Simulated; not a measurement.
# B4Ru6La2, revPBE: a self-consistent calculation at fixed positions

Program: an electronic-structure code (development build), plane waves with its own PAW datasets. The cell is a known structure type with other elements put in, at an estimated volume. It was generated, and needn't be a real material.

## Input

Lengths are in Å, energies in eV and positions fractional. Keys for the starting density, mixing and convergence are left out.

```yaml
crystal:
  lattice:
    - [2.698501, 4.673941, 0.0]
    - [-2.698501, 4.673941, 0.0]
    - [0.0, 0.0, 6.770025]
  atoms:
    - { symbol: B, position: [0.3333, 0.3334, 0.0] }
    - { symbol: B, position: [0.6666, 0.6667, 0.5] }
    - { symbol: B, position: [0.6667, 0.6666, 0.0] }
    - { symbol: B, position: [0.3334, 0.3333, 0.5] }
    - { symbol: Ru, position: [0.48, 0.51, 0.25] }
    - { symbol: Ru, position: [0.49, 0.99, 0.75] }
    - { symbol: Ru, position: [0.01, 0.48, 0.25] }
    - { symbol: Ru, position: [0.52, 0.49, 0.75] }
    - { symbol: Ru, position: [0.51, 0.01, 0.25] }
    - { symbol: Ru, position: [0.99, 0.52, 0.75] }
    - { symbol: La, position: [0.0, 0.0, 0.0] }
    - { symbol: La, position: [0.0, 0.0, 0.5] }
kpoints:
  mp_grid: { grid: [4, 4, 3], shift: [0.0, 0.0, 0.0] }
magnetization:
  spin_polarized: false
scf:
  occupations: { method: fermi_dirac }
  lower_state_search: "off"
hamiltonian:
  pseudopotentials: { kind: paw }
  xc: revpbe
basis:
  ecutwfc: 420
```

## Result

- Free energy: -48447.3638 eV per cell, -4037.2803 eV per atom (its zero depends on the PAW datasets)
- Energy extrapolated to zero smearing: -48447.1856 eV per cell
- Valence electrons: 130
- k-points at the start of the run: 26
- Spin: not polarised

Electrons near each atom are the smooth valence density's integral over a sphere (radii in Å: B 1.15, Ru 1.40, La 1.40). The spheres may overlap, only waves up to 11 Å⁻¹ are summed, and the values aren't ionic charges.

| Atom | Electrons |
|---|---|
| B 1 | 2.84 |
| B 2 | 2.84 |
| B 3 | 2.84 |
| B 4 | 2.84 |
| Ru 5 | 15.38 |
| Ru 6 | 15.38 |
| Ru 7 | 15.38 |
| Ru 8 | 15.38 |
| Ru 9 | 15.38 |
| Ru 10 | 15.38 |
| La 11 | 8.35 |
| La 12 | 8.35 |

Long-wave Fourier components of the smooth valence density, as the integral over the cell of the density times exp(-iG·r), in electrons:

| h k l | d, Å | Re | Im |
|---|---|---|---|
| 1 1 0 | 4.674 | -15.8 | 0.00 |
| 0 1 0 | 4.674 | -15.8 | 0.00 |
| 1 0 0 | 4.674 | -15.8 | 0.00 |
| 1 1 1 | 3.846 | 2.94 | 0.00 |
| 1 1 -1 | 3.846 | -2.94 | 0.00 |
| 0 1 1 | 3.846 | -2.95 | 0.00 |
| 0 1 -1 | 3.846 | 2.94 | 0.00 |
| 1 0 1 | 3.846 | -2.94 | 0.00 |
| 1 0 -1 | 3.846 | 2.95 | 0.00 |
| 0 0 2 | 3.385 | -47.8 | 0.00 |
| 1 1 2 | 2.741 | 22.0 | 0.00 |
| 1 1 -2 | 2.741 | 22.0 | 0.00 |
| 0 1 2 | 2.741 | 22.0 | 0.00 |
| 0 1 -2 | 2.741 | 22.0 | 0.00 |

This state isn't known to be the ground state.
